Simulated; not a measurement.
# CLa3Sn, r2SCAN: a self-consistent calculation at fixed positions

Program: an electronic-structure code (development build), plane waves with its own PAW datasets. The cell is a known structure type with other elements put in, then strained and with its atoms displaced. It was generated, and needn't be a real material.

## Input

Lengths are in Å, energies in eV and positions fractional. Keys for the starting density, mixing and convergence are left out.

```yaml
crystal:
  lattice:
    - [5.176585, -0.003275, -0.07191]
    - [-0.003275, 5.190357, -0.112523]
    - [-0.07191, -0.112523, 5.221195]
  atoms:
    - { symbol: C, position: [0.484984, 0.495594, 0.503717] }
    - { symbol: La, position: [0.458172, 0.540589, 0.99982] }
    - { symbol: La, position: [0.959821, 0.499459, 0.479182] }
    - { symbol: La, position: [0.467867, 0.011296, 0.52899] }
    - { symbol: Sn, position: [0.990259, 0.004967, 0.991882] }
kpoints:
  mp_grid: { grid: [4, 4, 4], shift: [0.5, 0.0, 0.0] }
magnetization:
  spin_polarized: false
scf:
  occupations: { method: fermi_dirac, width: 0.012 }
  lower_state_search: "off"
hamiltonian:
  pseudopotentials: { kind: paw }
  xc: r2scan
basis:
  ecutwfc: 500
```

## Result

- Free energy: -25087.2360 eV per cell, -5017.4472 eV per atom (its zero depends on the PAW datasets)
- Energy extrapolated to zero smearing: -25087.2352 eV per cell
- Valence electrons: 51
- k-points at the start of the run: 32
- Spin: not polarised

Electrons near each atom are the smooth valence density's integral over a sphere (radii in Å: C 1.06, La 1.40, Sn 1.40). The spheres may overlap, only waves up to 11 Å⁻¹ are summed, and the values aren't ionic charges.

| Atom | Electrons |
|---|---|
| C 1 | 3.70 |
| La 2 | 8.25 |
| La 3 | 8.27 |
| La 4 | 8.27 |
| Sn 5 | 12.27 |

Long-wave Fourier components of the smooth valence density, as its integral over the cell times exp(-iG·r), in electrons:

| h k l | d, Å | Re | Im |
|---|---|---|---|
| 0 0 1 | 5.216 | 0.60 | 1.08 |
| 0 1 0 | 5.187 | 0.68 | 0.87 |
| 1 0 0 | 5.175 | 0.59 | -1.21 |
| 0 1 -1 | 3.760 | 7.55 | -0.55 |
| 1 0 -1 | 3.726 | 7.16 | 0.41 |
| 1 -1 0 | 3.667 | 6.93 | 0.94 |
| 1 1 0 | 3.659 | 7.50 | -1.34 |
| 1 0 1 | 3.624 | 7.80 | -1.96 |
| 0 1 1 | 3.601 | 7.58 | 3.49 |
| 1 1 -1 | 3.069 | 18.0 | 1.28 |
| 1 -1 1 | 3.016 | 16.8 | 4.93 |
| 1 -1 -1 | 2.985 | 16.5 | 4.28 |
| 1 1 1 | 2.928 | 16.7 | 1.69 |
| 0 0 2 | 2.608 | 18.0 | 0.33 |

This state isn't known to be the ground state.
